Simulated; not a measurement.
# Cr2B6Ce, PBE: a self-consistent calculation at fixed positions

Program: an electronic-structure code (development build), plane waves with its own PAW datasets. The cell is strained, with displaced atoms. It was generated, and needn't be a real material.

## Input

Lengths are in Å, energies in eV and positions fractional. Keys for the starting density, mixing and convergence are left out.

```yaml
crystal:
  lattice:
    - [0.013331, -0.058639, 3.071767]
    - [3.208232, -4.117368, 1.6286]
    - [3.170776, 4.098342, -1.600408]
  atoms:
    - { symbol: Cr, position: [0.145526, 0.845012, 0.144332] }
    - { symbol: Cr, position: [0.867271, 0.14607, 0.849673] }
    - { symbol: B, position: [0.34784, 0.879898, 0.528717] }
    - { symbol: B, position: [0.681432, 0.131005, 0.46852] }
    - { symbol: B, position: [0.663343, 0.541898, 0.885239] }
    - { symbol: B, position: [0.340272, 0.458835, 0.118538] }
    - { symbol: B, position: [0.513337, 0.865882, 0.866624] }
    - { symbol: B, position: [0.496184, 0.129145, 0.12454] }
    - { symbol: Ce, position: [0.028049, 0.496348, 0.506489] }
kpoints:
  mp_grid: { grid: [6, 4, 4], shift: [0.0, 0.5, 0.0] }
magnetization:
  spin_polarized: false
scf:
  occupations: { method: fermi_dirac }
  lower_state_search: "off"
hamiltonian:
  pseudopotentials: { kind: paw }
  xc: pbe
basis:
  ecutwfc: 420
```

## Result

- Free energy: -14267.1790 eV per cell, -1585.2421 eV per atom (its zero depends on the PAW datasets)
- Energy extrapolated to zero smearing: -14267.0978 eV per cell
- Valence electrons: 58
- k-points at the start of the run: 48
- Spin: not polarised

Electrons near each atom are the smooth valence density's integral over a sphere (radii in Å: Cr 1.40, B 1.15, Ce 1.40). The spheres may overlap, only waves up to 11 Å⁻¹ are summed, and the values aren't ionic charges.

| Atom | Electrons |
|---|---|
| Cr 1 | 14.56 |
| Cr 2 | 14.56 |
| B 3 | 3.16 |
| B 4 | 3.20 |
| B 5 | 3.23 |
| B 6 | 3.20 |
| B 7 | 3.74 |
| B 8 | 3.71 |
| Ce 9 | 9.92 |

Long-wave Fourier components of the smooth valence density, as its integral over the cell times exp(-iG·r), in electrons:

| h k l | d, Å | Re | Im |
|---|---|---|---|
| 0 1 0 | 5.038 | 7.52 | 0.15 |
| 0 0 1 | 5.010 | 8.09 | 0.63 |
| 0 1 -1 | 4.076 | 0.05 | 0.43 |
| 0 1 1 | 3.189 | 19.3 | 0.93 |
| 1 1 -1 | 2.910 | 9.26 | -0.54 |
| 1 0 0 | 2.837 | 10.4 | -0.98 |
| 1 1 0 | 2.776 | 13.6 | 0.33 |
| 1 0 -1 | 2.757 | 13.6 | -0.50 |
| 0 2 0 | 2.519 | -0.57 | -0.16 |
| 0 2 -1 | 2.505 | -16.1 | -0.90 |
| 0 0 2 | 2.505 | 0.45 | -0.40 |
| 0 1 -2 | 2.495 | -15.8 | -0.28 |
| 1 2 -1 | 2.335 | -10.0 | 0.56 |
| 1 1 -2 | 2.318 | -9.61 | 0.38 |

This state isn't known to be the ground state.
